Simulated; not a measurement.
# SrCd2P2, PBE: a self-consistent calculation at fixed positions

Program: an electronic-structure code (development build), plane waves with its own PAW datasets. The cell is a known structure type with other elements put in, at an estimated volume. It was generated, and needn't be a real material.

## Input

Lengths are in Å, energies in eV and positions fractional. Keys for the starting density, mixing and convergence are left out.

```yaml
crystal:
  lattice:
    - [2.194856, 3.801599, 0.0]
    - [-2.194856, 3.801599, 0.0]
    - [0.0, 0.0, 7.291639]
  atoms:
    - { symbol: Sr, position: [0.0, 0.0, 0.0] }
    - { symbol: Cd, position: [0.3333, 0.3334, 0.6308] }
    - { symbol: Cd, position: [0.6667, 0.6666, 0.3692] }
    - { symbol: P, position: [0.3333, 0.3334, 0.2508] }
    - { symbol: P, position: [0.6667, 0.6666, 0.7492] }
kpoints:
  mp_grid: { grid: [5, 5, 3], shift: [0.0, 0.0, 0.5] }
magnetization:
  spin_polarized: false
scf:
  occupations: { method: cold, width: 0.0318 }
  lower_state_search: "off"
hamiltonian:
  pseudopotentials: { kind: paw }
  xc: pbe
basis:
  ecutwfc: 420
```

## Result

- Free energy: -21567.5572 eV per cell, -4313.5114 eV per atom (its zero depends on the PAW datasets)
- Energy extrapolated to zero smearing: -21567.5572 eV per cell
- Valence electrons: 60
- k-points at the start of the run: 24
- Spin: not polarised

Electrons near each atom are the smooth valence density's integral over a sphere (radii in Å: Sr 1.40, Cd 1.40, P 1.39). The spheres may overlap, only waves up to 11 Å⁻¹ are summed, and the values aren't ionic charges.

| Atom | Electrons |
|---|---|
| Sr 1 | 8.04 |
| Cd 2 | 18.75 |
| Cd 3 | 18.75 |
| P 4 | 4.47 |
| P 5 | 4.47 |

Long-wave Fourier components of the smooth valence density, as its integral over the cell times exp(-iG·r), in electrons:

| h k l | d, Å | Re | Im |
|---|---|---|---|
| 0 0 1 | 7.292 | -16.8 | 0.00 |
| 0 1 0 | 3.802 | -12.3 | 0.00 |
| 1 0 0 | 3.802 | -12.3 | 0.00 |
| 1 1 0 | 3.802 | -12.3 | 0.00 |
| 0 0 2 | 3.646 | -1.74 | 0.00 |
| 0 1 1 | 3.371 | 29.4 | 0.00 |
| 0 1 -1 | 3.371 | 0.73 | 0.00 |
| 1 0 1 | 3.371 | 29.4 | 0.00 |
| 1 0 -1 | 3.371 | 0.71 | 0.00 |
| 1 1 1 | 3.371 | 0.71 | 0.00 |
| 1 1 -1 | 3.371 | 29.4 | 0.00 |
| 0 1 2 | 2.631 | -15.0 | 0.00 |
| 0 1 -2 | 2.631 | 27.2 | 0.00 |
| 1 0 2 | 2.631 | -15.0 | 0.00 |

This state isn't known to be the ground state.
